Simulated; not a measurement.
# La3Sc3Au3, r2SCAN: a self-consistent calculation at fixed positions

Program: an electronic-structure code (development build), plane waves with its own PAW datasets. The cell is disordered. It was generated, and needn't be a real material.

## Input

Lengths are in Å, energies in eV and positions fractional. Keys for the starting density, mixing and convergence are left out.

```yaml
crystal:
  lattice:
    - [6.061944, 0.027083, 0.023234]
    - [-0.171311, 6.869795, 0.656239]
    - [-1.356129, -0.074312, 5.824409]
  atoms:
    - { symbol: La, position: [0.186052, 0.526177, 0.212794] }
    - { symbol: La, position: [0.761448, 0.795004, 0.882723] }
    - { symbol: La, position: [0.47089, 0.133005, 0.48724] }
    - { symbol: Sc, position: [0.251005, 0.849579, 0.82138] }
    - { symbol: Sc, position: [0.89575, 0.916877, 0.396065] }
    - { symbol: Sc, position: [0.810518, 0.495835, 0.516127] }
    - { symbol: Au, position: [0.091147, 0.12092, 0.065591] }
    - { symbol: Au, position: [0.59348, 0.164436, 0.024447] }
    - { symbol: Au, position: [0.411926, 0.496206, 0.714567] }
kpoints:
  mp_grid: { grid: [3, 3, 3], shift: [0.5, 0.5, 0.0] }
magnetization:
  spin_polarized: false
scf:
  occupations: { method: fermi_dirac }
  lower_state_search: "off"
hamiltonian:
  pseudopotentials: { kind: paw }
  xc: r2scan
basis:
  ecutwfc: 500
```

## Result

- Free energy: -64706.3037 eV per cell, -7189.5893 eV per atom (its zero depends on the PAW datasets)
- Energy extrapolated to zero smearing: -64706.1373 eV per cell
- Valence electrons: 123
- k-points at the start of the run: 14
- Spin: not polarised

Electrons near each atom are the smooth valence density's integral over a sphere (radii in Å: La 1.40, Sc 1.40, Au 1.40). The spheres may overlap, only waves up to 11 Å⁻¹ are summed, and the values aren't ionic charges.

| Atom | Electrons |
|---|---|
| La 1 | 8.29 |
| La 2 | 8.44 |
| La 3 | 8.36 |
| Sc 4 | 9.62 |
| Sc 5 | 9.54 |
| Sc 6 | 9.40 |
| Au 7 | 17.93 |
| Au 8 | 17.88 |
| Au 9 | 17.95 |

Long-wave Fourier components of the smooth valence density, as its integral over the cell times exp(-iG·r), in electrons:

| h k l | d, Å | Re | Im |
|---|---|---|---|
| 0 1 0 | 6.878 | 8.22 | -11.2 |
| 1 0 0 | 5.909 | -7.59 | -4.46 |
| 0 0 1 | 5.810 | 15.3 | 7.58 |
| 1 0 -1 | 4.697 | -3.43 | 13.7 |
| 0 1 1 | 4.633 | 8.09 | -26.7 |
| 1 -1 0 | 4.484 | 12.1 | -6.02 |
| 1 1 0 | 4.480 | 10.9 | 16.6 |
| 0 1 -1 | 4.266 | 33.4 | 1.14 |
| 1 -1 -1 | 4.008 | -3.77 | 1.05 |
| 1 1 -1 | 3.761 | 1.96 | -12.9 |
| 1 0 1 | 3.747 | 5.98 | -26.5 |
| 0 2 0 | 3.439 | 15.5 | -14.9 |
| 1 1 1 | 3.367 | 5.74 | 9.52 |
| 1 -1 1 | 3.219 | -1.18 | 8.01 |

This state isn't known to be the ground state.
